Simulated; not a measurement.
# YS2Rb, a composed functional: a self-consistent calculation at fixed positions

Program: an electronic-structure code (development build), plane waves with its own PAW datasets. The cell is a known structure type with other elements put in, at an estimated volume. It was generated, and needn't be a real material.

## Input

Lengths are in Å, energies in eV and positions fractional. Keys for the starting density, mixing and convergence are left out.

```yaml
crystal:
  lattice:
    - [2.002659, 3.468701, 0.0]
    - [-2.002659, 3.468701, 0.0]
    - [0.0, -2.312467, 7.599498]
  atoms:
    - { symbol: "Y", position: [0.5, 0.5, 0.5] }
    - { symbol: S, position: [0.2308, 0.2308, 0.6924] }
    - { symbol: S, position: [0.7692, 0.7692, 0.3076] }
    - { symbol: Rb, position: [0.0, 0.0, 0.0] }
kpoints:
  mp_grid: { grid: [5, 5, 3], shift: [0.0, 0.0, 0.5] }
magnetization:
  spin_polarized: false
scf:
  occupations: { method: methfessel_paxton, width: 0.1565 }
  lower_state_search: "off"
hamiltonian:
  pseudopotentials: { kind: paw }
  xc: { exchange: rpw86, correlation: lda }
basis:
  ecutwfc: 420
```

## Result

- Free energy: -9151.3268 eV per cell, -2287.8317 eV per atom (its zero depends on the PAW datasets)
- Energy extrapolated to zero smearing: -9151.3268 eV per cell
- Valence electrons: 32
- k-points at the start of the run: 24
- Spin: not polarised

Electrons near each atom are the smooth valence density's integral over a sphere (radii in Å: Y 1.40, S 1.32, Rb 1.40). The spheres may overlap, only waves up to 11 Å⁻¹ are summed, and the values aren't ionic charges.

| Atom | Electrons |
|---|---|
| Y 1 | 8.85 |
| S 2 | 5.50 |
| S 3 | 5.50 |
| Rb 4 | 7.49 |

Long-wave Fourier components of the smooth valence density, as its integral over the cell times exp(-iG·r), in electrons:

| h k l | d, Å | Re | Im |
|---|---|---|---|
| 0 0 1 | 7.599 | -5.58 | 0.00 |
| 0 0 2 | 3.800 | 6.18 | 0.00 |
| 1 0 0 | 3.429 | -0.28 | 0.00 |
| 0 1 0 | 3.429 | -0.28 | 0.00 |
| 1 1 -1 | 3.429 | -0.28 | 0.00 |
| 1 0 -1 | 3.318 | 4.26 | 0.00 |
| 1 1 0 | 3.318 | 4.26 | 0.00 |
| 0 1 -1 | 3.318 | 4.26 | 0.00 |
| 1 0 1 | 2.963 | 14.1 | 0.00 |
| 0 1 1 | 2.963 | 14.1 | 0.00 |
| 1 1 -2 | 2.963 | 14.1 | 0.00 |
| 1 0 -2 | 2.761 | 1.64 | 0.00 |
| 0 1 -2 | 2.761 | 1.64 | 0.00 |
| 1 1 1 | 2.761 | 1.64 | 0.00 |

This state isn't known to be the ground state.
